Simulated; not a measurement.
# CTb, a composed functional: a self-consistent calculation at fixed positions

Program: an electronic-structure code (development build), plane waves with its own PAW datasets. The cell is a known structure type with other elements put in, at an estimated volume. It was generated, and needn't be a real material.

## Input

Lengths are in Å, energies in eV and positions fractional. Keys for the starting density, mixing and convergence are left out.

```yaml
crystal:
  lattice:
    - [3.313036, 0.0, 0.0]
    - [0.0, 3.313036, 0.0]
    - [0.0, 0.0, 3.352329]
  atoms:
    - { symbol: C, position: [0.0, 0.0, 0.0] }
    - { symbol: Tb, position: [0.5, 0.5, 0.5] }
kpoints:
  mp_grid: { grid: [4, 4, 3], shift: [0, 0, 0] }
magnetization:
  spin_polarized: false
scf:
  occupations: { method: fermi_dirac }
hamiltonian:
  pseudopotentials: { kind: paw }
  xc: { exchange: pbe, correlation: pbe, exx: { coeff: 0.221 } }
basis:
  ecutwfc: 420
```

## Result

The hybrid ran on the mesh above. Its free energy and density were then corrected to a 5×5×5 mesh, by adding the change that a PBE run showed between the two meshes.

- Free energy: -10186.0037 eV per cell, -5093.0019 eV per atom (its zero depends on the PAW datasets)
- Valence electrons: 23
- Spin: not polarised

Electrons near each atom are the smooth valence density's integral over a sphere (radii in Å: C 1.06, Tb 1.40). The spheres may overlap, only waves up to 11 Å⁻¹ are summed, and the values aren't ionic charges.

| Atom | Electrons |
|---|---|
| C 1 | 3.34 |
| Tb 2 | 16.63 |

Long-wave Fourier components of the smooth valence density, as its integral over the cell times exp(-iG·r), in electrons:

| h k l | d, Å | Re | Im |
|---|---|---|---|
| 0 0 1 | 3.352 | -9.79 | 0.00 |
| 0 1 0 | 3.313 | -9.65 | 0.00 |
| 1 0 0 | 3.313 | -9.65 | 0.00 |
| 0 1 1 | 2.356 | 10.8 | 0.00 |
| 0 1 -1 | 2.356 | 10.8 | 0.00 |
| 1 0 1 | 2.356 | 10.9 | 0.00 |
| 1 0 -1 | 2.356 | 10.8 | 0.00 |
| 1 1 0 | 2.343 | 10.8 | 0.00 |
| 1 -1 0 | 2.343 | 10.8 | 0.00 |
| 1 1 1 | 1.920 | -6.45 | 0.00 |
| 1 1 -1 | 1.920 | -6.45 | 0.00 |
| 1 -1 1 | 1.920 | -6.45 | 0.00 |
| 1 -1 -1 | 1.920 | -6.45 | 0.00 |
| 0 0 2 | 1.676 | 6.19 | 0.00 |

A later search on this cell and these settings reached a lower state, so the state above isn't the ground state.
